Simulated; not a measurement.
# B2Sn5Ir6, PBE: a self-consistent calculation at fixed positions

Program: an electronic-structure code (development build), plane waves with its own PAW datasets. The cell is a known structure type with other elements put in, then strained and with its atoms displaced. It was generated, and needn't be a real material.

## Input

Lengths are in Å, energies in eV and positions fractional. Keys for the starting density, mixing and convergence are left out.

```yaml
crystal:
  lattice:
    - [3.351657, 5.577979, -0.12804]
    - [-3.217442, 5.50049, 0.024088]
    - [-0.129481, -0.051082, 5.696794]
  atoms:
    - { symbol: B, position: [0.009101, 0.992833, 0.502048] }
    - { symbol: Sn, position: [0.988742, 0.610091, 0.00433] }
    - { symbol: Sn, position: [0.599445, 0.402562, 0.994968] }
    - { symbol: Sn, position: [0.411461, 0.993582, 0.998089] }
    - { symbol: B, position: [0.998273, 0.002207, 0.003976] }
    - { symbol: Sn, position: [0.33226, 0.339029, 0.504017] }
    - { symbol: Sn, position: [0.671482, 0.657564, 0.502485] }
    - { symbol: Ir, position: [0.257323, 0.740588, 0.256955] }
    - { symbol: Ir, position: [0.741821, 0.002454, 0.750281] }
    - { symbol: Ir, position: [0.99337, 0.255018, 0.248369] }
    - { symbol: Ir, position: [0.255208, 0.748545, 0.743187] }
    - { symbol: Ir, position: [0.745061, 0.998057, 0.25139] }
    - { symbol: Ir, position: [0.000149, 0.255818, 0.742156] }
kpoints:
  mp_grid: { grid: [3, 3, 3], shift: [0.0, 0.0, 0.0] }
magnetization:
  spin_polarized: false
scf:
  occupations: { method: fermi_dirac }
  lower_state_search: "off"
hamiltonian:
  pseudopotentials: { kind: paw }
  xc: pbe
basis:
  ecutwfc: 420
```

## Result

- Free energy: -102047.1502 eV per cell, -7849.7808 eV per atom (its zero depends on the PAW datasets)
- Energy extrapolated to zero smearing: -102047.0726 eV per cell
- Valence electrons: 178
- k-points at the start of the run: 14
- Spin: not polarised

Electrons near each atom are the smooth valence density's integral over a sphere (radii in Å: B 1.15, Sn 1.40, Ir 1.40). The spheres may overlap, only waves up to 11 Å⁻¹ are summed, and the values aren't ionic charges.

| Atom | Electrons |
|---|---|
| B 1 | 3.37 |
| Sn 2 | 12.60 |
| Sn 3 | 12.56 |
| Sn 4 | 12.55 |
| B 5 | 3.38 |
| Sn 6 | 12.31 |
| Sn 7 | 12.33 |
| Ir 8 | 16.30 |
| Ir 9 | 16.33 |
| Ir 10 | 16.34 |
| Ir 11 | 16.33 |
| Ir 12 | 16.33 |
| Ir 13 | 16.30 |

Long-wave Fourier components of the smooth valence density, as its integral over the cell times exp(-iG·r), in electrons:

| h k l | d, Å | Re | Im |
|---|---|---|---|
| 1 0 0 | 5.704 | 12.4 | 2.10 |
| 0 0 1 | 5.692 | 9.68 | 0.62 |
| 0 1 0 | 5.589 | 12.2 | 1.08 |
| 1 1 0 | 5.537 | 13.5 | -0.10 |
| 1 0 -1 | 4.131 | 2.13 | 3.30 |
| 0 1 1 | 4.049 | 5.66 | 0.83 |
| 1 1 -1 | 4.004 | 1.48 | 0.80 |
| 1 1 1 | 3.935 | 2.63 | 0.21 |
| 1 0 1 | 3.935 | 3.15 | 1.34 |
| 0 1 -1 | 3.929 | 4.11 | 0.04 |
| 1 -1 0 | 3.281 | -14.3 | 25.6 |
| 2 1 0 | 3.250 | -12.7 | -27.3 |
| 1 2 0 | 3.186 | -14.3 | 25.1 |
| 1 -1 -1 | 2.900 | -25.7 | -17.0 |

This state isn't known to be the ground state.
